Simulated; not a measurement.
# Ba2TlYO6, PBE: a self-consistent calculation at fixed positions

Program: an electronic-structure code (development build), plane waves with its own PAW datasets. The cell is a known structure type with other elements put in, at an estimated volume. It was generated, and needn't be a real material.

## Input

Lengths are in Å, energies in eV and positions fractional. Keys for the starting density, mixing and convergence are left out.

```yaml
crystal:
  lattice:
    - [0.0, 4.23661, 4.23661]
    - [4.23661, 0.0, 4.23661]
    - [4.23661, 4.23661, 0.0]
  atoms:
    - { symbol: Ba, position: [0.25, 0.25, 0.25] }
    - { symbol: Ba, position: [0.75, 0.75, 0.75] }
    - { symbol: Tl, position: [0.0, 0.0, 0.0] }
    - { symbol: "Y", position: [0.5, 0.5, 0.5] }
    - { symbol: O, position: [0.754, 0.246, 0.246] }
    - { symbol: O, position: [0.246, 0.754, 0.246] }
    - { symbol: O, position: [0.246, 0.754, 0.754] }
    - { symbol: O, position: [0.754, 0.246, 0.754] }
    - { symbol: O, position: [0.246, 0.246, 0.754] }
    - { symbol: O, position: [0.754, 0.754, 0.246] }
kpoints:
  mp_grid: { grid: [4, 4, 4], shift: [0.0, 0.0, 0.0] }
magnetization:
  spin_polarized: false
scf:
  occupations: { method: fermi_dirac }
  lower_state_search: "off"
hamiltonian:
  pseudopotentials: { kind: paw }
  xc: pbe
basis:
  ecutwfc: 420
```

## Result

- Free energy: -30601.1239 eV per cell, -3060.1124 eV per atom (its zero depends on the PAW datasets)
- Energy extrapolated to zero smearing: -30601.0253 eV per cell
- Valence electrons: 80
- k-points at the start of the run: 8
- Spin: not polarised

Electrons near each atom are the smooth valence density's integral over a sphere (radii in Å: Ba 1.40, Tl 1.40, Y 1.40, O 0.95). The spheres may overlap, only waves up to 11 Å⁻¹ are summed, and the values aren't ionic charges.

| Atom | Electrons |
|---|---|
| Ba 1 | 7.36 |
| Ba 2 | 7.36 |
| Tl 3 | 11.84 |
| Y 4 | 9.43 |
| O 5 | 5.64 |
| O 6 | 5.64 |
| O 7 | 5.64 |
| O 8 | 5.64 |
| O 9 | 5.64 |
| O 10 | 5.64 |

Long-wave Fourier components of the smooth valence density, as its integral over the cell times exp(-iG·r), in electrons:

| h k l | d, Å | Re | Im |
|---|---|---|---|
| 0 1 0 | 4.892 | 2.68 | 0.00 |
| 1 0 0 | 4.892 | 2.68 | 0.00 |
| 0 0 1 | 4.892 | 2.68 | 0.00 |
| 1 1 1 | 4.892 | 2.68 | 0.00 |
| 0 1 1 | 4.237 | 15.7 | 0.00 |
| 1 0 1 | 4.237 | 15.7 | 0.00 |
| 1 1 0 | 4.237 | 15.7 | 0.00 |
| 1 -1 0 | 2.996 | 9.87 | 0.00 |
| 1 2 1 | 2.996 | 9.87 | 0.00 |
| 2 1 1 | 2.996 | 9.87 | 0.00 |
| 0 1 -1 | 2.996 | 9.87 | 0.00 |
| 1 0 -1 | 2.996 | 9.87 | 0.00 |
| 1 1 2 | 2.996 | 9.87 | 0.00 |
| 0 2 1 | 2.555 | 1.15 | 0.00 |

This state isn't known to be the ground state.
